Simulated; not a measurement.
# Te2B2S2, r2SCAN: a self-consistent calculation at fixed positions

Program: an electronic-structure code (development build), plane waves with its own PAW datasets. The cell is a known structure type with other elements put in, then strained and with its atoms displaced. It was generated, and needn't be a real material.

## Input

Lengths are in Å, energies in eV and positions fractional. Keys for the starting density, mixing and convergence are left out.

```yaml
crystal:
  lattice:
    - [3.993648, -0.087711, -0.015235]
    - [-0.087711, 4.054375, 0.007954]
    - [-0.025934, 0.013539, 6.740437]
  atoms:
    - { symbol: Te, position: [0.002237, 0.47446, 0.176695] }
    - { symbol: Te, position: [0.531061, 0.051895, 0.803425] }
    - { symbol: B, position: [0.996654, 0.990956, 0.012639] }
    - { symbol: B, position: [0.462682, 0.488684, 0.978305] }
    - { symbol: S, position: [0.058509, 0.423847, 0.664107] }
    - { symbol: S, position: [0.524542, 0.974533, 0.326223] }
kpoints:
  mp_grid: { grid: [5, 5, 3], shift: [0.0, 0.0, 0.0] }
magnetization:
  spin_polarized: false
scf:
  occupations: { method: tetrahedron }
  lower_state_search: "off"
hamiltonian:
  pseudopotentials: { kind: paw }
  xc: r2scan
basis:
  ecutwfc: 500
```

## Result

- Free energy: -16106.9868 eV per cell, -2684.4978 eV per atom (its zero depends on the PAW datasets)
- Valence electrons: 50
- k-points at the start of the run: 38
- Spin: not polarised

Electrons near each atom are the smooth valence density's integral over a sphere (radii in Å: Te 1.40, B 1.15, S 1.32). The spheres may overlap, only waves up to 11 Å⁻¹ are summed, and the values aren't ionic charges.

| Atom | Electrons |
|---|---|
| Te 1 | 14.16 |
| Te 2 | 14.18 |
| B 3 | 2.59 |
| B 4 | 2.64 |
| S 5 | 5.17 |
| S 6 | 5.09 |

Long-wave Fourier components of the smooth valence density, as its integral over the cell times exp(-iG·r), in electrons:

| h k l | d, Å | Re | Im |
|---|---|---|---|
| 0 0 1 | 6.740 | 10.8 | 0.63 |
| 0 1 0 | 4.051 | -0.06 | -6.69 |
| 1 0 0 | 3.991 | 0.08 | 0.88 |
| 0 1 1 | 3.478 | 2.09 | 11.6 |
| 0 1 -1 | 3.467 | -4.74 | -14.2 |
| 1 0 -1 | 3.445 | 1.80 | 14.5 |
| 1 0 1 | 3.423 | 0.65 | -13.1 |
| 0 0 2 | 3.370 | -14.3 | -1.75 |
| 1 -1 0 | 2.907 | -19.4 | 3.16 |
| 1 1 0 | 2.783 | -18.5 | 3.28 |
| 1 -1 -1 | 2.677 | -4.36 | -0.84 |
| 1 -1 1 | 2.662 | -1.27 | -0.51 |
| 0 1 2 | 2.596 | -1.81 | 16.8 |
| 0 1 -2 | 2.586 | -1.07 | -10.7 |

This state isn't known to be the ground state.
